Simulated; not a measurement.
# Ga2Ge2Li2, r2SCAN: a self-consistent calculation at fixed positions

Program: an electronic-structure code (development build), plane waves with its own PAW datasets. The cell is strained, with displaced atoms. It was generated, and needn't be a real material.

## Input

Lengths are in Å, energies in eV and positions fractional. Keys for the starting density, mixing and convergence are left out.

```yaml
crystal:
  lattice:
    - [4.128207, -0.095114, 0.028517]
    - [-2.146474, 3.56645, -0.023394]
    - [0.04633, -0.017139, 6.924538]
  atoms:
    - { symbol: Ga, position: [0.34058, 0.658678, 0.065065] }
    - { symbol: Ga, position: [0.674886, 0.338117, 0.56368] }
    - { symbol: Ge, position: [0.325981, 0.651537, 0.44092] }
    - { symbol: Ge, position: [0.658725, 0.323294, 0.948392] }
    - { symbol: Li, position: [0.009866, 0.004607, 0.24142] }
    - { symbol: Li, position: [0.993483, 0.994698, 0.74494] }
kpoints:
  mp_grid: { grid: [5, 5, 3], shift: [0.0, 0.0, 0.0] }
magnetization:
  spin_polarized: false
scf:
  occupations: { method: fermi_dirac }
  lower_state_search: "off"
hamiltonian:
  pseudopotentials: { kind: paw }
  xc: r2scan
basis:
  ecutwfc: 500
```

## Result

- Free energy: -16598.2623 eV per cell, -2766.3770 eV per atom (its zero depends on the PAW datasets)
- Energy extrapolated to zero smearing: -16598.2515 eV per cell
- Valence electrons: 60
- k-points at the start of the run: 38
- Spin: not polarised

Electrons near each atom are the smooth valence density's integral over a sphere (radii in Å: Ga 1.40, Ge 1.40, Li 1.40). The spheres may overlap, only waves up to 11 Å⁻¹ are summed, and the values aren't ionic charges.

| Atom | Electrons |
|---|---|
| Ga 1 | 12.28 |
| Ga 2 | 12.23 |
| Ge 3 | 13.16 |
| Ge 4 | 13.16 |
| Li 5 | 2.75 |
| Li 6 | 2.73 |

Long-wave Fourier components of the smooth valence density, as the integral over the cell of the density times exp(-iG·r), in electrons:

| h k l | d, Å | Re | Im |
|---|---|---|---|
| 0 0 1 | 6.924 | 0.22 | -0.66 |
| 1 -1 0 | 3.632 | -15.7 | 0.82 |
| 0 1 0 | 3.516 | -17.4 | -0.96 |
| 1 0 0 | 3.488 | -16.4 | -0.09 |
| 0 0 2 | 3.462 | 25.7 | -1.08 |
| 1 -1 1 | 3.235 | 13.0 | -1.64 |
| 1 -1 -1 | 3.198 | -12.2 | -0.97 |
| 0 1 -1 | 3.141 | -10.8 | -2.34 |
| 0 1 1 | 3.129 | 13.0 | -0.76 |
| 1 0 1 | 3.126 | -13.9 | 1.61 |
| 1 0 -1 | 3.104 | 10.9 | 1.03 |
| 1 -1 2 | 2.524 | -15.4 | -0.13 |
| 1 -1 -2 | 2.488 | -14.6 | 0.12 |
| 0 1 -2 | 2.473 | -15.8 | -1.44 |

This state isn't known to be the ground state.
